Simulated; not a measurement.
# O, PBE: a self-consistent calculation at fixed positions

Program: an electronic-structure code (development build), plane waves with its own PAW datasets. The system is an isolated atom, molecule or cluster in a periodic box.

## Input

Lengths are in Å, energies in eV and positions fractional. Keys for the starting density, mixing and convergence are left out.

```yaml
crystal:
  lattice:
    - [9.396513, 0.0, 0.0]
    - [0.0, 9.819459, 0.0]
    - [0.0, 0.0, 8.7406]
  atoms:
    - { symbol: O, position: [0.244476, 0.919407, 0.929525] }
kpoints:
  mp_grid: { grid: [1, 1, 1], shift: [0.0, 0.0, 0.0] }
magnetization:
  spin_polarized: false
scf:
  occupations: { method: fermi_dirac }
  lower_state_search: "off"
hamiltonian:
  pseudopotentials: { kind: paw }
  xc: pbe
basis:
  ecutwfc: 420
```

## Result

- Free energy: -560.3393 eV per cell, -560.3393 eV per atom (its zero depends on the PAW datasets)
- Energy extrapolated to zero smearing: -560.1483 eV per cell
- Valence electrons: 6
- k-points at the start of the run: 1
- Spin: not polarised

Electrons near each atom are the smooth valence density's integral over a sphere (radii in Å: O 0.95). The spheres may overlap, only waves up to 11 Å⁻¹ are summed, and the values aren't ionic charges.

| Atom | Electrons |
|---|---|
| O 1 | 5.00 |

Long-wave Fourier components of the smooth valence density, as its integral over the cell times exp(-iG·r), in electrons:

| h k l | d, Å | Re | Im |
|---|---|---|---|
| 0 1 0 | 9.819 | 5.06 | 2.80 |
| 1 0 0 | 9.396 | 0.20 | -5.76 |
| 0 0 1 | 8.741 | 5.17 | 2.45 |
| 1 1 0 | 6.789 | 2.86 | -4.76 |
| 1 -1 0 | 6.789 | -2.53 | -4.95 |
| 0 1 1 | 6.529 | 3.22 | 4.49 |
| 0 1 -1 | 6.529 | 5.51 | 0.35 |
| 1 0 1 | 6.400 | 2.53 | -4.89 |
| 1 0 -1 | 6.400 | -2.19 | -5.05 |
| 1 1 1 | 5.362 | 4.43 | -2.94 |
| 1 1 -1 | 5.362 | 0.52 | -5.29 |
| 1 -1 1 | 5.362 | -0.15 | -5.31 |
| 1 -1 -1 | 5.362 | -4.21 | -3.24 |
| 0 2 0 | 4.910 | 2.75 | 4.41 |

This state isn't known to be the ground state.
